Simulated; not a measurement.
# SnTl2Cl6, PBE: a self-consistent calculation at fixed positions

Program: an electronic-structure code (development build), plane waves with its own PAW datasets. The cell is disordered. It was generated, and needn't be a real material.

## Input

Lengths are in Å, energies in eV and positions fractional. Keys for the starting density, mixing and convergence are left out.

```yaml
crystal:
  lattice:
    - [5.45499, 0.202338, 0.062543]
    - [-1.3515, 5.995128, 0.090229]
    - [-0.964584, 1.168518, 7.856564]
  atoms:
    - { symbol: Sn, position: [0.329274, 0.683601, 0.480237] }
    - { symbol: Tl, position: [0.203154, 0.155692, 0.750214] }
    - { symbol: Tl, position: [0.65245, 0.09331, 0.121482] }
    - { symbol: Cl, position: [0.345659, 0.495411, 0.032326] }
    - { symbol: Cl, position: [0.648227, 0.889285, 0.782305] }
    - { symbol: Cl, position: [0.094371, 0.829295, 0.108637] }
    - { symbol: Cl, position: [0.160801, 0.225454, 0.343157] }
    - { symbol: Cl, position: [0.95548, 0.572525, 0.770298] }
    - { symbol: Cl, position: [0.741597, 0.515442, 0.313384] }
kpoints:
  mp_grid: { grid: [4, 3, 3], shift: [0.0, 0.0, 0.5] }
magnetization:
  spin_polarized: false
scf:
  occupations: { method: fermi_dirac }
  lower_state_search: "off"
hamiltonian:
  pseudopotentials: { kind: paw }
  xc: pbe
basis:
  ecutwfc: 420
```

## Result

- Free energy: -35392.8540 eV per cell, -3932.5393 eV per atom (its zero depends on the PAW datasets)
- Energy extrapolated to zero smearing: -35392.7235 eV per cell
- Valence electrons: 82
- k-points at the start of the run: 19
- Spin: not polarised

Electrons near each atom are the smooth valence density's integral over a sphere (radii in Å: Sn 1.40, Tl 1.40, Cl 1.28). The spheres may overlap, only waves up to 11 Å⁻¹ are summed, and the values aren't ionic charges.

| Atom | Electrons |
|---|---|
| Sn 1 | 11.75 |
| Tl 2 | 11.09 |
| Tl 3 | 11.10 |
| Cl 4 | 6.01 |
| Cl 5 | 6.10 |
| Cl 6 | 6.09 |
| Cl 7 | 6.09 |
| Cl 8 | 6.05 |
| Cl 9 | 6.07 |

Long-wave Fourier components of the smooth valence density, as its integral over the cell times exp(-iG·r), in electrons:

| h k l | d, Å | Re | Im |
|---|---|---|---|
| 0 0 1 | 7.845 | 3.28 | -1.93 |
| 0 1 0 | 5.956 | 1.36 | 1.92 |
| 1 0 0 | 5.352 | -1.96 | -12.1 |
| 0 1 1 | 5.182 | 7.84 | -2.97 |
| 1 0 -1 | 4.579 | -6.19 | 4.80 |
| 0 1 -1 | 4.401 | 9.52 | -9.24 |
| 1 -1 0 | 4.362 | -1.56 | 6.37 |
| 1 0 1 | 4.279 | 6.02 | 14.0 |
| 1 -1 -1 | 4.147 | 0.16 | -11.0 |
| 0 0 2 | 3.922 | -7.62 | -2.01 |
| 1 1 0 | 3.685 | -2.15 | 1.26 |
| 0 1 2 | 3.562 | -8.67 | 2.03 |
| 1 -1 1 | 3.548 | -1.14 | 2.64 |
| 1 1 1 | 3.407 | 2.04 | 0.69 |

This state isn't known to be the ground state.
